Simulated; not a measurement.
# Cl8Au2Be2, PBE with spin-orbit coupling: a self-consistent calculation at fixed positions

Program: an electronic-structure code (development build), plane waves with its own PAW datasets. The cell is a known structure type with other elements put in, at an estimated volume. It was generated, and needn't be a real material.

## Input

Lengths are in Å, energies in eV and positions fractional. Keys for the starting density, mixing and convergence are left out.

```yaml
crystal:
  lattice:
    - [5.72261, 0.0, 5.650728]
    - [0.0, 5.528198, 0.0]
    - [-3.439751, 0.0, 5.650728]
  atoms:
    - { symbol: Cl, position: [0.1183, 0.9835, 0.26] }
    - { symbol: Cl, position: [0.3817, 0.4835, 0.24] }
    - { symbol: Cl, position: [0.8817, 0.0165, 0.74] }
    - { symbol: Cl, position: [0.6183, 0.5165, 0.76] }
    - { symbol: Cl, position: [0.1691, 0.2949, 0.8728] }
    - { symbol: Cl, position: [0.3309, 0.7949, 0.6272] }
    - { symbol: Cl, position: [0.8309, 0.7051, 0.1272] }
    - { symbol: Cl, position: [0.6691, 0.2051, 0.3728] }
    - { symbol: Au, position: [0.0, 0.0, 0.0] }
    - { symbol: Au, position: [0.5, 0.5, 0.5] }
    - { symbol: Be, position: [0.0, 0.5, 0.5] }
    - { symbol: Be, position: [0.5, 0.0, 0.0] }
kpoints:
  mp_grid: { grid: [3, 3, 3], shift: [0.0, 0.5, 0.0] }
magnetization:
  noncollinear: true
  spin_orbit: true
scf:
  occupations: { method: gaussian, width: 0.1704 }
hamiltonian:
  pseudopotentials: { kind: paw_fr }
  xc: pbe
basis:
  ecutwfc: 420
```

## Result

- Free energy: -35191.7876 eV per cell, -2932.6490 eV per atom (its zero depends on the PAW datasets)
- Energy extrapolated to zero smearing: -35191.7403 eV per cell
- Valence electrons: 98
- k-points at the start of the run: 10
- Spin: spinor wavefunctions, with every site's spin moment under 0.01 μB

Electrons near each atom are the smooth valence density's integral over a sphere (radii in Å: Cl 1.28, Au 1.40, Be 1.31). The spheres may overlap, only waves up to 11 Å⁻¹ are summed, and the values aren't ionic charges.

| Atom | Electrons |
|---|---|
| Cl 1 | 6.34 |
| Cl 2 | 6.34 |
| Cl 3 | 6.34 |
| Cl 4 | 6.34 |
| Cl 5 | 6.34 |
| Cl 6 | 6.34 |
| Cl 7 | 6.34 |
| Cl 8 | 6.34 |
| Au 9 | 18.53 |
| Au 10 | 18.53 |
| Be 11 | 0.86 |
| Be 12 | 0.86 |

Long-wave Fourier components of the smooth valence density, as its integral over the cell times exp(-iG·r), in electrons:

| h k l | d, Å | Re | Im |
|---|---|---|---|
| 1 0 1 | 5.651 | 35.7 | 0.00 |
| 1 1 0 | 4.515 | 40.3 | 0.00 |
| 1 -1 0 | 4.515 | 40.3 | 0.00 |
| 1 0 -1 | 4.490 | 35.1 | 0.00 |
| 0 1 1 | 4.194 | 25.3 | 0.00 |
| 0 1 -1 | 4.194 | 25.3 | 0.00 |
| 1 1 1 | 3.952 | -3.31 | 0.00 |
| 1 -1 1 | 3.952 | 3.31 | 0.00 |
| 2 0 0 | 3.913 | 20.9 | 0.00 |
| 1 1 -1 | 3.486 | -16.7 | 0.00 |
| 1 -1 -1 | 3.486 | 16.7 | 0.00 |
| 0 0 2 | 3.219 | 9.67 | 0.00 |
| 2 1 0 | 3.194 | -10.8 | 0.00 |
| 2 -1 0 | 3.194 | 10.8 | 0.00 |

A later search on this cell and these settings reached a state 22 meV per atom lower, so the state above isn't the ground state.
